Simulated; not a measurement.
# InRb2Cl6Na, PBE: a self-consistent calculation at fixed positions

Program: an electronic-structure code (development build), plane waves with its own PAW datasets. The cell is a known structure type with other elements put in, at an estimated volume. It was generated, and needn't be a real material.

## Input

Lengths are in Å, energies in eV and positions fractional. Keys for the starting density, mixing and convergence are left out.

```yaml
crystal:
  lattice:
    - [0.0, 5.227137, 5.227137]
    - [5.227137, 0.0, 5.227137]
    - [5.227137, 5.227137, 0.0]
  atoms:
    - { symbol: In, position: [0.5, 0.5, 0.5] }
    - { symbol: Rb, position: [0.25, 0.25, 0.25] }
    - { symbol: Rb, position: [0.75, 0.75, 0.75] }
    - { symbol: Cl, position: [0.73859, 0.26141, 0.26141] }
    - { symbol: Cl, position: [0.26141, 0.73859, 0.26141] }
    - { symbol: Cl, position: [0.26141, 0.73859, 0.73859] }
    - { symbol: Cl, position: [0.73859, 0.26141, 0.73859] }
    - { symbol: Cl, position: [0.26141, 0.26141, 0.73859] }
    - { symbol: Cl, position: [0.73859, 0.73859, 0.26141] }
    - { symbol: Na, position: [0.0, 0.0, 0.0] }
kpoints:
  mp_grid: { grid: [3, 3, 3], shift: [0.0, 0.0, 0.0] }
magnetization:
  spin_polarized: false
scf:
  occupations: { method: fermi_dirac, width: 0.0935 }
  lower_state_search: "off"
hamiltonian:
  pseudopotentials: { kind: paw }
  xc: pbe
basis:
  ecutwfc: 420
```

## Result

- Free energy: -20112.2162 eV per cell, -2011.2216 eV per atom (its zero depends on the PAW datasets)
- Energy extrapolated to zero smearing: -20112.2162 eV per cell
- Valence electrons: 82
- k-points at the start of the run: 4
- Spin: not polarised

Electrons near each atom are the smooth valence density's integral over a sphere (radii in Å: In 1.40, Rb 1.40, Cl 1.28, Na 1.40). The spheres may overlap, only waves up to 11 Å⁻¹ are summed, and the values aren't ionic charges.

| Atom | Electrons |
|---|---|
| In 1 | 11.45 |
| Rb 2 | 7.43 |
| Rb 3 | 7.43 |
| Cl 4 | 6.24 |
| Cl 5 | 6.24 |
| Cl 6 | 6.24 |
| Cl 7 | 6.24 |
| Cl 8 | 6.24 |
| Cl 9 | 6.24 |
| Na 10 | 8.29 |

Long-wave Fourier components of the smooth valence density, as its integral over the cell times exp(-iG·r), in electrons:

| h k l | d, Å | Re | Im |
|---|---|---|---|
| 0 0 1 | 6.036 | -5.43 | 0.00 |
| 0 1 0 | 6.036 | -5.43 | 0.00 |
| 1 0 0 | 6.036 | -5.43 | 0.00 |
| 1 1 1 | 6.036 | -5.43 | 0.00 |
| 0 1 1 | 5.227 | 16.4 | 0.00 |
| 1 0 1 | 5.227 | 16.4 | 0.00 |
| 1 1 0 | 5.227 | 16.4 | 0.00 |
| 0 1 -1 | 3.696 | 17.3 | 0.00 |
| 1 0 -1 | 3.696 | 17.3 | 0.00 |
| 1 1 2 | 3.696 | 17.3 | 0.00 |
| 1 -1 0 | 3.696 | 17.3 | 0.00 |
| 1 2 1 | 3.696 | 17.3 | 0.00 |
| 2 1 1 | 3.696 | 17.3 | 0.00 |
| 0 1 2 | 3.152 | -0.47 | 0.00 |

This state isn't known to be the ground state.
